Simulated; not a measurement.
# Mn2Ga4, r2SCAN: a self-consistent calculation at fixed positions

Program: an electronic-structure code (development build), plane waves with its own PAW datasets. The cell is a known structure type with other elements put in, then strained and with its atoms displaced. It was generated, and needn't be a real material.

## Input

Lengths are in Å, energies in eV and positions fractional. Keys for the starting density, mixing and convergence are left out.

```yaml
crystal:
  lattice:
    - [-3.033205, 3.047871, 2.764798]
    - [2.907775, -2.907636, 2.440021]
    - [3.154025, 3.028457, -2.59336]
  atoms:
    - { symbol: Mn, position: [0.265549, 0.275763, 0.010652] }
    - { symbol: Mn, position: [0.694562, 0.775328, 0.990685] }
    - { symbol: Ga, position: [0.688575, 0.20938, 0.852907] }
    - { symbol: Ga, position: [0.124411, 0.320248, 0.434255] }
    - { symbol: Ga, position: [0.285268, 0.760482, 0.150994] }
    - { symbol: Ga, position: [0.812115, 0.626869, 0.482543] }
kpoints:
  mp_grid: { grid: [5, 5, 4], shift: [0.5, 0.5, 0.5] }
magnetization:
  spin_polarized: false
scf:
  occupations: { method: fermi_dirac }
  lower_state_search: "off"
hamiltonian:
  pseudopotentials: { kind: paw }
  xc: r2scan
basis:
  ecutwfc: 500
```

## Result

- Free energy: -22966.4496 eV per cell, -3827.7416 eV per atom (its zero depends on the PAW datasets)
- Energy extrapolated to zero smearing: -22966.3494 eV per cell
- Valence electrons: 82
- k-points at the start of the run: 50
- Spin: not polarised

Electrons near each atom are the smooth valence density's integral over a sphere (radii in Å: Mn 1.40, Ga 1.40). The spheres may overlap, only waves up to 11 Å⁻¹ are summed, and the values aren't ionic charges.

| Atom | Electrons |
|---|---|
| Mn 1 | 14.82 |
| Mn 2 | 14.71 |
| Ga 3 | 12.16 |
| Ga 4 | 12.12 |
| Ga 5 | 12.26 |
| Ga 6 | 12.00 |

Long-wave Fourier components of the smooth valence density, as its integral over the cell times exp(-iG·r), in electrons:

| h k l | d, Å | Re | Im |
|---|---|---|---|
| 0 0 1 | 4.377 | 17.2 | -5.76 |
| 1 -1 0 | 4.197 | 9.90 | 7.36 |
| 1 0 0 | 4.060 | -0.17 | 1.12 |
| 1 0 -1 | 4.045 | -0.43 | 1.20 |
| 0 1 0 | 3.846 | -8.35 | -1.62 |
| 0 1 -1 | 3.839 | 1.25 | -3.10 |
| 1 -1 1 | 3.033 | 6.87 | 4.64 |
| 1 -1 -1 | 3.026 | -1.95 | 8.14 |
| 1 1 -1 | 2.597 | 12.3 | 5.15 |
| 1 0 1 | 2.465 | -30.1 | -6.50 |
| 1 0 -2 | 2.454 | 18.7 | 0.03 |
| 2 -1 0 | 2.446 | 15.1 | 1.01 |
| 2 -1 -1 | 2.440 | -29.4 | -2.84 |
| 0 1 1 | 2.413 | 19.2 | 4.26 |

This state isn't known to be the ground state.
